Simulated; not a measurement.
# RbBH4, BLYP: a self-consistent calculation at fixed positions

Program: an electronic-structure code (development build), plane waves with its own PAW datasets. The cell is strained, with displaced atoms. It was generated, and needn't be a real material.

## Input

Lengths are in Å, energies in eV and positions fractional. Keys for the starting density, mixing and convergence are left out.

```yaml
crystal:
  lattice:
    - [2.576272, 2.47454, -0.126886]
    - [2.676195, -2.579008, -0.016535]
    - [0.104463, 0.084033, -4.136751]
  atoms:
    - { symbol: Rb, position: [0.001697, 0.005181, 0.988287] }
    - { symbol: B, position: [0.507077, 0.538739, 0.484279] }
    - { symbol: H, position: [0.494092, 0.270253, 0.70024] }
    - { symbol: H, position: [0.500698, 0.751044, 0.674657] }
    - { symbol: H, position: [0.282029, 0.498148, 0.339801] }
    - { symbol: H, position: [0.755674, 0.509543, 0.332044] }
kpoints:
  mp_grid: { grid: [5, 5, 4], shift: [0.0, 0.5, 0.5] }
magnetization:
  spin_polarized: false
scf:
  occupations: { method: fermi_dirac }
  lower_state_search: "off"
hamiltonian:
  pseudopotentials: { kind: paw }
  xc: blyp
basis:
  ecutwfc: 420
```

## Result

- Free energy: -3499.7656 eV per cell, -583.2943 eV per atom (its zero depends on the PAW datasets)
- Energy extrapolated to zero smearing: -3499.7656 eV per cell
- Valence electrons: 16
- k-points at the start of the run: 50
- Spin: not polarised

Electrons near each atom are the smooth valence density's integral over a sphere (radii in Å: Rb 1.40, B 1.15, H 0.66). The spheres may overlap, only waves up to 11 Å⁻¹ are summed, and the values aren't ionic charges.

| Atom | Electrons |
|---|---|
| Rb 1 | 7.55 |
| B 2 | 4.04 |
| H 3 | 0.76 |
| H 4 | 0.89 |
| H 5 | 0.94 |
| H 6 | 0.95 |

Long-wave Fourier components of the smooth valence density, as its integral over the cell times exp(-iG·r), in electrons:

| h k l | d, Å | Re | Im |
|---|---|---|---|
| 0 0 1 | 4.129 | 2.02 | 0.34 |
| 0 1 0 | 3.714 | 1.62 | 0.33 |
| 1 0 0 | 3.564 | 1.43 | 0.03 |
| 1 0 1 | 2.793 | 5.79 | -0.88 |
| 0 1 1 | 2.769 | 5.88 | 0.98 |
| 0 1 -1 | 2.753 | 5.57 | -2.11 |
| 1 1 0 | 2.622 | 4.74 | -0.50 |
| 1 0 -1 | 2.612 | 5.09 | 0.72 |
| 1 -1 0 | 2.523 | 4.58 | 0.28 |
| 1 1 1 | 2.269 | 1.71 | 0.30 |
| 1 -1 1 | 2.196 | 1.57 | -0.17 |
| 1 1 -1 | 2.161 | 1.65 | 0.11 |
| 1 -1 -1 | 2.113 | 1.47 | -0.25 |
| 0 0 2 | 2.065 | 1.46 | 0.63 |

This state isn't known to be the ground state.
